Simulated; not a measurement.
# LaPb3, r2SCAN: a self-consistent calculation at fixed positions

Program: an electronic-structure code (development build), plane waves with its own PAW datasets. The cell matches entry 1538830 of the Crystallography Open Database, at 1.065 times its volume per atom.

## Input

Lengths are in Å, energies in eV and positions fractional. Keys for the starting density, mixing and convergence are left out.

```yaml
crystal:
  lattice:
    - [5.010414, 0.0, 0.0]
    - [0.0, 5.010414, 0.0]
    - [0.0, 0.0, 5.010414]
  atoms:
    - { symbol: La, position: [0.0, 0.0, 0.0] }
    - { symbol: Pb, position: [0.0, 0.5, 0.5] }
    - { symbol: Pb, position: [0.5, 0.0, 0.5] }
    - { symbol: Pb, position: [0.5, 0.5, 0.0] }
kpoints:
  mp_grid: { grid: [4, 4, 4], shift: [0.0, 0.0, 0.0] }
magnetization:
  spin_polarized: false
scf:
  occupations: { method: cold, width: 0.0703 }
  lower_state_search: "off"
hamiltonian:
  pseudopotentials: { kind: paw }
  xc: r2scan
basis:
  ecutwfc: 500
```

## Result

- Free energy: -42029.3020 eV per cell, -10507.3255 eV per atom (its zero depends on the PAW datasets)
- Energy extrapolated to zero smearing: -42029.2997 eV per cell
- Valence electrons: 53
- k-points at the start of the run: 10
- Spin: not polarised

Electrons near each atom are the smooth valence density's integral over a sphere (radii in Å: La 1.40, Pb 1.40). The spheres may overlap, only waves up to 11 Å⁻¹ are summed, and the values aren't ionic charges.

| Atom | Electrons |
|---|---|
| La 1 | 8.14 |
| Pb 2 | 12.03 |
| Pb 3 | 12.03 |
| Pb 4 | 12.03 |

Long-wave Fourier components of the smooth valence density, as its integral over the cell times exp(-iG·r), in electrons:

| h k l | d, Å | Re | Im |
|---|---|---|---|
| 0 0 1 | 5.010 | -3.65 | 0.00 |
| 0 1 0 | 5.010 | -3.65 | 0.00 |
| 1 0 0 | 5.010 | -3.65 | 0.00 |
| 0 1 1 | 3.543 | -3.78 | 0.00 |
| 0 1 -1 | 3.543 | -3.78 | 0.00 |
| 1 0 1 | 3.543 | -3.78 | 0.00 |
| 1 0 -1 | 3.543 | -3.78 | 0.00 |
| 1 1 0 | 3.543 | -3.78 | 0.00 |
| 1 -1 0 | 3.543 | -3.78 | 0.00 |
| 1 1 1 | 2.893 | 25.2 | 0.00 |
| 1 1 -1 | 2.893 | 25.2 | 0.00 |
| 1 -1 1 | 2.893 | 25.2 | 0.00 |
| 1 -1 -1 | 2.893 | 25.2 | 0.00 |
| 0 0 2 | 2.505 | 20.8 | 0.00 |

This state isn't known to be the ground state.
